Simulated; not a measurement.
# Ba2F2Pb2, HSE06: a self-consistent calculation at fixed positions

Program: an electronic-structure code (development build), plane waves with its own PAW datasets. The cell is a known structure type with other elements put in, at an estimated volume. It was generated, and needn't be a real material.

## Input

Lengths are in Å, energies in eV and positions fractional. Keys for the starting density, mixing and convergence are left out.

```yaml
crystal:
  lattice:
    - [4.448986, 0.0, 0.0]
    - [0.0, 4.448986, 0.0]
    - [0.0, 0.0, 7.315377]
  atoms:
    - { symbol: Ba, position: [0.25, 0.25, 0.2049] }
    - { symbol: Ba, position: [0.75, 0.75, 0.7951] }
    - { symbol: F, position: [0.75, 0.25, 0.0] }
    - { symbol: F, position: [0.25, 0.75, 0.0] }
    - { symbol: Pb, position: [0.25, 0.25, 0.6472] }
    - { symbol: Pb, position: [0.75, 0.75, 0.3528] }
kpoints:
  mp_grid: { grid: [2, 2, 2], shift: [0, 0, 0] }
magnetization:
  spin_polarized: false
scf:
  occupations: { method: fermi_dirac }
hamiltonian:
  pseudopotentials: { kind: paw }
  xc: hse06
basis:
  ecutwfc: 420
```

## Result

The hybrid ran on the mesh above. Its free energy and density were then corrected to a 4×4×3 mesh, by adding the change that a PBE run showed between the two meshes.

- Free energy: -37348.9482 eV per cell, -6224.8247 eV per atom (its zero depends on the PAW datasets)
- Valence electrons: 62
- k-points at the start of the run: 6
- Spin: not polarised

Electrons near each atom are the smooth valence density's integral over a sphere (radii in Å: Ba 1.40, F 0.96, Pb 1.40). The spheres may overlap, only waves up to 11 Å⁻¹ are summed, and the values aren't ionic charges.

| Atom | Electrons |
|---|---|
| Ba 1 | 7.43 |
| Ba 2 | 7.43 |
| F 3 | 6.74 |
| F 4 | 6.74 |
| Pb 5 | 12.08 |
| Pb 6 | 12.08 |

Long-wave Fourier components of the smooth valence density, as its integral over the cell times exp(-iG·r), in electrons:

| h k l | d, Å | Re | Im |
|---|---|---|---|
| 0 0 1 | 7.315 | 3.02 | 0.00 |
| 0 1 1 | 3.801 | 5.32 | 0.00 |
| 0 1 -1 | 3.801 | -5.32 | 0.00 |
| 1 0 1 | 3.801 | 5.32 | 0.00 |
| 1 0 -1 | 3.801 | -5.32 | 0.00 |
| 0 0 2 | 3.658 | -0.53 | 0.00 |
| 1 1 0 | 3.146 | -11.7 | 0.00 |
| 1 -1 0 | 3.146 | 11.7 | 0.00 |
| 1 1 1 | 2.890 | 17.6 | 0.00 |
| 1 1 -1 | 2.890 | 17.6 | 0.00 |
| 1 -1 1 | 2.890 | -17.6 | 0.00 |
| 1 -1 -1 | 2.890 | -17.6 | 0.00 |
| 0 1 2 | 2.825 | -16.8 | 0.00 |
| 0 1 -2 | 2.825 | 16.8 | 0.00 |

This state isn't known to be the ground state.
